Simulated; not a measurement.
# TbPd3, PBE: a self-consistent calculation at fixed positions

Program: an electronic-structure code (development build), plane waves with its own PAW datasets. The cell is strained, with displaced atoms. It was generated, and needn't be a real material.

## Input

Lengths are in Å, energies in eV and positions fractional. Keys for the starting density, mixing and convergence are left out.

```yaml
crystal:
  lattice:
    - [3.984586, -0.029272, -0.000339]
    - [-0.029272, 3.977637, -0.028254]
    - [-0.000339, -0.028254, 3.982756]
  atoms:
    - { symbol: Tb, position: [0.023546, 0.980217, 0.963533] }
    - { symbol: Pd, position: [0.966279, 0.500884, 0.532594] }
    - { symbol: Pd, position: [0.488052, 0.978447, 0.440192] }
    - { symbol: Pd, position: [0.518735, 0.415085, 0.992728] }
kpoints:
  mp_grid: { grid: [5, 5, 5], shift: [0.0, 0.5, 0.0] }
magnetization:
  spin_polarized: false
scf:
  occupations: { method: fermi_dirac }
  lower_state_search: "off"
hamiltonian:
  pseudopotentials: { kind: paw }
  xc: pbe
basis:
  ecutwfc: 420
```

## Result

- Free energy: -30858.9201 eV per cell, -7714.7300 eV per atom (its zero depends on the PAW datasets)
- Energy extrapolated to zero smearing: -30858.4979 eV per cell
- Valence electrons: 73
- k-points at the start of the run: 63
- Spin: not polarised

Electrons near each atom are the smooth valence density's integral over a sphere (radii in Å: Tb 1.40, Pd 1.40). The spheres may overlap, only waves up to 11 Å⁻¹ are summed, and the values aren't ionic charges.

| Atom | Electrons |
|---|---|
| Tb 1 | 17.30 |
| Pd 2 | 17.53 |
| Pd 3 | 17.54 |
| Pd 4 | 17.59 |

Long-wave Fourier components of the smooth valence density, as its integral over the cell times exp(-iG·r), in electrons:

| h k l | d, Å | Re | Im |
|---|---|---|---|
| 1 0 0 | 3.984 | -0.29 | 1.45 |
| 0 0 1 | 3.982 | 0.93 | 1.55 |
| 0 1 0 | 3.977 | 1.75 | -3.40 |
| 1 -1 0 | 2.836 | -2.41 | -11.5 |
| 0 1 -1 | 2.834 | 1.35 | -1.53 |
| 1 0 -1 | 2.817 | -0.17 | -10.0 |
| 1 0 1 | 2.816 | -1.11 | 6.47 |
| 0 1 1 | 2.794 | 2.30 | -9.92 |
| 1 1 0 | 2.794 | -0.47 | -0.36 |
| 1 -1 1 | 2.321 | 34.2 | -2.63 |
| 1 -1 -1 | 2.299 | 31.0 | -10.2 |
| 1 1 -1 | 2.298 | 34.1 | 3.08 |
| 1 1 1 | 2.276 | 32.8 | 10.7 |
| 2 0 0 | 1.992 | 28.4 | 0.22 |

This state isn't known to be the ground state.
